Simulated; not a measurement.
# Eu4O4I4, PBE: a self-consistent calculation at fixed positions

Program: an electronic-structure code (development build), plane waves with its own PAW datasets. The cell is a slab in vacuum. It was generated, and needn't be a real material.

## Input

Lengths are in Å, energies in eV and positions fractional. Keys for the starting density, mixing and convergence are left out.

```yaml
crystal:
  lattice:
    - [4.020752, 0.0, 0.0]
    - [0.125479, 9.059021, 0.0]
    - [0.0, 0.0, 16.099942]
  atoms:
    - { symbol: Eu, position: [0.518491, 0.109046, 0.176858] }
    - { symbol: Eu, position: [0.53466, 0.089133, 0.428862] }
    - { symbol: Eu, position: [0.007801, 0.870632, 0.059399] }
    - { symbol: Eu, position: [0.01358, 0.853572, 0.307633] }
    - { symbol: O, position: [0.005786, 0.988446, 0.180622] }
    - { symbol: O, position: [0.041897, 0.971028, 0.430965] }
    - { symbol: O, position: [0.494081, 0.998129, 0.060807] }
    - { symbol: O, position: [0.543408, 0.973583, 0.303775] }
    - { symbol: I, position: [0.513741, 0.660955, 0.186868] }
    - { symbol: I, position: [0.522604, 0.635662, 0.428763] }
    - { symbol: I, position: [0.04098, 0.319834, 0.060732] }
    - { symbol: I, position: [0.015895, 0.300632, 0.307348] }
kpoints:
  mp_grid: { grid: [5, 2, 1], shift: [0.0, 0.0, 0.0] }
magnetization:
  spin_polarized: false
scf:
  occupations: { method: fermi_dirac }
  lower_state_search: "off"
hamiltonian:
  pseudopotentials: { kind: paw }
  xc: pbe
basis:
  ecutwfc: 420
```

## Result

- Free energy: -67377.5528 eV per cell, -5614.7961 eV per atom (its zero depends on the PAW datasets)
- Energy extrapolated to zero smearing: -67375.9606 eV per cell
- Valence electrons: 160
- k-points at the start of the run: 6
- Spin: not polarised

Electrons near each atom are the smooth valence density's integral over a sphere (radii in Å: Eu 1.40, O 0.95, I 1.40). The spheres may overlap, only waves up to 11 Å⁻¹ are summed, and the values aren't ionic charges.

| Atom | Electrons |
|---|---|
| Eu 1 | 14.87 |
| Eu 2 | 14.80 |
| Eu 3 | 14.81 |
| Eu 4 | 14.82 |
| O 5 | 5.69 |
| O 6 | 5.62 |
| O 7 | 5.65 |
| O 8 | 5.69 |
| I 9 | 15.11 |
| I 10 | 15.06 |
| I 11 | 15.08 |
| I 12 | 15.11 |

Long-wave Fourier components of the smooth valence density, as the integral over the cell of the density times exp(-iG·r), in electrons:

| h k l | d, Å | Re | Im |
|---|---|---|---|
| 0 0 1 | 16.100 | 3.62 | -104 |
| 0 1 0 | 9.059 | 37.9 | 4.01 |
| 0 0 2 | 8.050 | -1.90 | -0.34 |
| 0 1 1 | 7.895 | 5.69 | -30.7 |
| 0 1 -1 | 7.895 | -0.64 | 18.9 |
| 0 1 2 | 6.017 | -2.76 | -2.89 |
| 0 1 -2 | 6.017 | 1.81 | 0.09 |
| 0 0 3 | 5.367 | 3.72 | -37.9 |
| 0 1 3 | 4.617 | 0.81 | -16.6 |
| 0 1 -3 | 4.617 | 1.65 | 3.03 |
| 0 2 0 | 4.529 | -1.60 | -1.29 |
| 0 2 1 | 4.360 | -9.15 | 27.8 |
| 0 2 -1 | 4.360 | -4.68 | 19.8 |
| 0 0 4 | 4.025 | -4.74 | -0.82 |

This state isn't known to be the ground state. Spin polarisation was switched off, and a magnetic state may lie much lower.
